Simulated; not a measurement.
# Si2Cl2Y, Hartree-Fock: a self-consistent calculation at fixed positions

Program: an electronic-structure code (development build), plane waves with its own PAW datasets. The cell is a known structure type with other elements put in, then strained and with its atoms displaced. It was generated, and needn't be a real material.

## Input

Lengths are in Å, energies in eV and positions fractional. Keys for the starting density, mixing and convergence are left out.

```yaml
crystal:
  lattice:
    - [-0.01372, 4.241968, -0.016062]
    - [4.142756, -0.01372, 0.061054]
    - [1.983167, 2.135525, -5.785679]
  atoms:
    - { symbol: Si, position: [0.360198, 0.324975, 0.248936] }
    - { symbol: Si, position: [0.613612, 0.653297, 0.724416] }
    - { symbol: Cl, position: [0.815041, 0.309465, 0.499529] }
    - { symbol: Cl, position: [0.290516, 0.845145, 0.458554] }
    - { symbol: "Y", position: [0.990386, 0.105027, 0.951067] }
kpoints:
  mp_grid: { grid: [3, 3, 2], shift: [0, 0, 0] }
magnetization:
  spin_polarized: false
scf:
  occupations: { method: fermi_dirac }
hamiltonian:
  pseudopotentials: { kind: paw }
  xc: hf
basis:
  ecutwfc: 420
```

## Result

The hybrid ran on the mesh above. Its free energy and density were then corrected to a 5×5×3 mesh, by adding the change that a PBE run showed between the two meshes.

- Free energy: -7176.3014 eV per cell, -1435.2603 eV per atom (its zero depends on the PAW datasets)
- Valence electrons: 33
- k-points at the start of the run: 10
- Spin: not polarised

Electrons near each atom are the smooth valence density's integral over a sphere (radii in Å: Si 1.40, Cl 1.28, Y 1.40). The spheres may overlap, only waves up to 11 Å⁻¹ are summed, and the values aren't ionic charges.

| Atom | Electrons |
|---|---|
| Si 1 | 3.59 |
| Si 2 | 3.18 |
| Cl 3 | 6.47 |
| Cl 4 | 6.57 |
| Y 5 | 8.55 |

Long-wave Fourier components of the smooth valence density, as its integral over the cell times exp(-iG·r), in electrons:

| h k l | d, Å | Re | Im |
|---|---|---|---|
| 0 0 1 | 5.806 | -3.45 | 1.10 |
| 1 0 1 | 3.994 | 1.75 | 2.38 |
| 1 0 0 | 3.975 | 4.54 | -0.14 |
| 0 1 0 | 3.937 | 4.01 | -4.72 |
| 0 1 1 | 3.866 | 3.09 | -2.85 |
| 1 -1 0 | 2.973 | -1.11 | 2.10 |
| 1 1 1 | 2.954 | 0.97 | 3.34 |
| 0 0 2 | 2.903 | 8.42 | 4.50 |
| 1 0 2 | 2.870 | 7.21 | 3.10 |
| 0 1 -1 | 2.869 | 3.05 | -3.27 |
| 1 0 -1 | 2.849 | 6.21 | -1.55 |
| 0 1 2 | 2.788 | 4.73 | -0.07 |
| 1 -1 1 | 2.674 | 7.33 | 5.19 |
| 1 1 0 | 2.649 | 7.30 | -6.76 |

This state isn't known to be the ground state.
